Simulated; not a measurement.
# Li2GeTeO6, PBE: a self-consistent calculation at fixed positions

Program: an electronic-structure code (development build), plane waves with its own PAW datasets. The cell matches entry 7710433 of the Crystallography Open Database, at 1.004 times its volume per atom.

## Input

Lengths are in Å, energies in eV and positions fractional. Keys for the starting density, mixing and convergence are left out.

```yaml
crystal:
  lattice:
    - [2.501766, 4.333182, 0.0]
    - [-2.501766, 4.333182, 0.0]
    - [0.0, -2.888788, 4.785533]
  atoms:
    - { symbol: Li, position: [0.30167, 0.30167, 0.90501] }
    - { symbol: Li, position: [0.03233, 0.03233, 0.09699] }
    - { symbol: Ge, position: [0.50701, 0.50701, 0.52103] }
    - { symbol: Te, position: [0.82695, 0.82695, 0.48085] }
    - { symbol: O, position: [0.873, 0.617, 0.725] }
    - { symbol: O, position: [0.235, 0.873, 0.725] }
    - { symbol: O, position: [0.617, 0.235, 0.725] }
    - { symbol: O, position: [0.103, 0.455, 0.275] }
    - { symbol: O, position: [0.717, 0.103, 0.275] }
    - { symbol: O, position: [0.455, 0.717, 0.275] }
kpoints:
  mp_grid: { grid: [4, 4, 4], shift: [0.0, 0.0, 0.5] }
magnetization:
  spin_polarized: false
scf:
  occupations: { method: fermi_dirac }
  lower_state_search: "off"
hamiltonian:
  pseudopotentials: { kind: paw }
  xc: pbe
basis:
  ecutwfc: 420
```

## Result

- Free energy: -15089.6769 eV per cell, -1508.9677 eV per atom (its zero depends on the PAW datasets)
- Energy extrapolated to zero smearing: -15089.6769 eV per cell
- Valence electrons: 72
- k-points at the start of the run: 12
- Spin: not polarised

Electrons near each atom are the smooth valence density's integral over a sphere (radii in Å: Li 1.40, Ge 1.40, Te 1.40, O 0.95). The spheres may overlap, only waves up to 11 Å⁻¹ are summed, and the values aren't ionic charges.

| Atom | Electrons |
|---|---|
| Li 1 | 3.05 |
| Li 2 | 3.12 |
| Ge 3 | 14.44 |
| Te 4 | 15.41 |
| O 5 | 5.79 |
| O 6 | 5.79 |
| O 7 | 5.79 |
| O 8 | 5.79 |
| O 9 | 5.79 |
| O 10 | 5.79 |

Long-wave Fourier components of the smooth valence density, as its integral over the cell times exp(-iG·r), in electrons:

| h k l | d, Å | Re | Im |
|---|---|---|---|
| 0 0 1 | 4.785 | -24.8 | 0.05 |
| 1 1 -1 | 4.148 | -5.88 | -10.6 |
| 0 1 0 | 4.148 | -5.88 | 10.6 |
| 1 0 0 | 4.148 | -5.88 | 10.6 |
| 1 1 0 | 3.710 | 6.35 | 10.7 |
| 0 1 -1 | 3.710 | 6.35 | -10.7 |
| 1 0 -1 | 3.710 | 6.35 | -10.7 |
| 0 1 1 | 2.764 | 6.58 | -11.1 |
| 1 0 1 | 2.764 | 6.58 | -11.1 |
| 1 1 -2 | 2.764 | 6.58 | 11.1 |
| 1 2 -1 | 2.502 | 8.47 | 0.08 |
| 2 1 -1 | 2.502 | 8.47 | -0.08 |
| 1 -1 0 | 2.502 | 8.47 | 0.08 |
| 0 1 -2 | 2.393 | -3.22 | 3.86 |

This state isn't known to be the ground state.
